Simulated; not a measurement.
# AgEr, a composed functional: a self-consistent calculation at fixed positions

Program: an electronic-structure code (development build), plane waves with its own PAW datasets. The cell is strained, with displaced atoms. It was generated, and needn't be a real material.

## Input

Lengths are in Å, energies in eV and positions fractional. Keys for the starting density, mixing and convergence are left out.

```yaml
crystal:
  lattice:
    - [3.5223, 0.028814, 0.066796]
    - [0.028814, 3.428311, 0.008021]
    - [0.066796, 0.008021, 3.432354]
  atoms:
    - { symbol: Ag, position: [0.982503, 0.93372, 0.081113] }
    - { symbol: Er, position: [0.453326, 0.469176, 0.444665] }
kpoints:
  mp_grid: { grid: [5, 5, 5], shift: [0.0, 0.0, 0.0] }
magnetization:
  spin_polarized: false
scf:
  occupations: { method: gaussian, width: 0.0889 }
  lower_state_search: "off"
hamiltonian:
  pseudopotentials: { kind: paw }
  xc: { exchange: { b88: 0.9, slater: 0.1 }, correlation: pbe }
basis:
  ecutwfc: 420
```

## Result

- Free energy: -19673.0049 eV per cell, -9836.5024 eV per atom (its zero depends on the PAW datasets)
- Energy extrapolated to zero smearing: -19672.9436 eV per cell
- Valence electrons: 41
- k-points at the start of the run: 63
- Spin: not polarised

Electrons near each atom are the smooth valence density's integral over a sphere (radii in Å: Ag 1.40, Er 1.40). The spheres may overlap, only waves up to 11 Å⁻¹ are summed, and the values aren't ionic charges.

| Atom | Electrons |
|---|---|
| Ag 1 | 18.30 |
| Er 2 | 20.20 |

Long-wave Fourier components of the smooth valence density, as its integral over the cell times exp(-iG·r), in electrons:

| h k l | d, Å | Re | Im |
|---|---|---|---|
| 1 0 0 | 3.520 | -1.37 | -3.09 |
| 0 0 1 | 3.430 | -2.79 | -12.1 |
| 0 1 0 | 3.428 | -2.84 | 2.56 |
| 1 0 1 | 2.505 | 20.2 | 3.43 |
| 1 1 0 | 2.476 | 20.4 | 11.3 |
| 1 -1 0 | 2.436 | 22.4 | -1.93 |
| 0 1 1 | 2.430 | 21.1 | 5.45 |
| 0 1 -1 | 2.420 | 18.5 | 6.42 |
| 1 0 -1 | 2.411 | 20.8 | 5.36 |
| 1 1 1 | 2.037 | 1.38 | -7.68 |
| 1 -1 1 | 2.009 | -3.69 | -10.5 |
| 1 1 -1 | 1.980 | -5.97 | 5.59 |
| 1 -1 -1 | 1.964 | -1.91 | 4.11 |
| 2 0 0 | 1.760 | 13.9 | 6.29 |

This state isn't known to be the ground state.
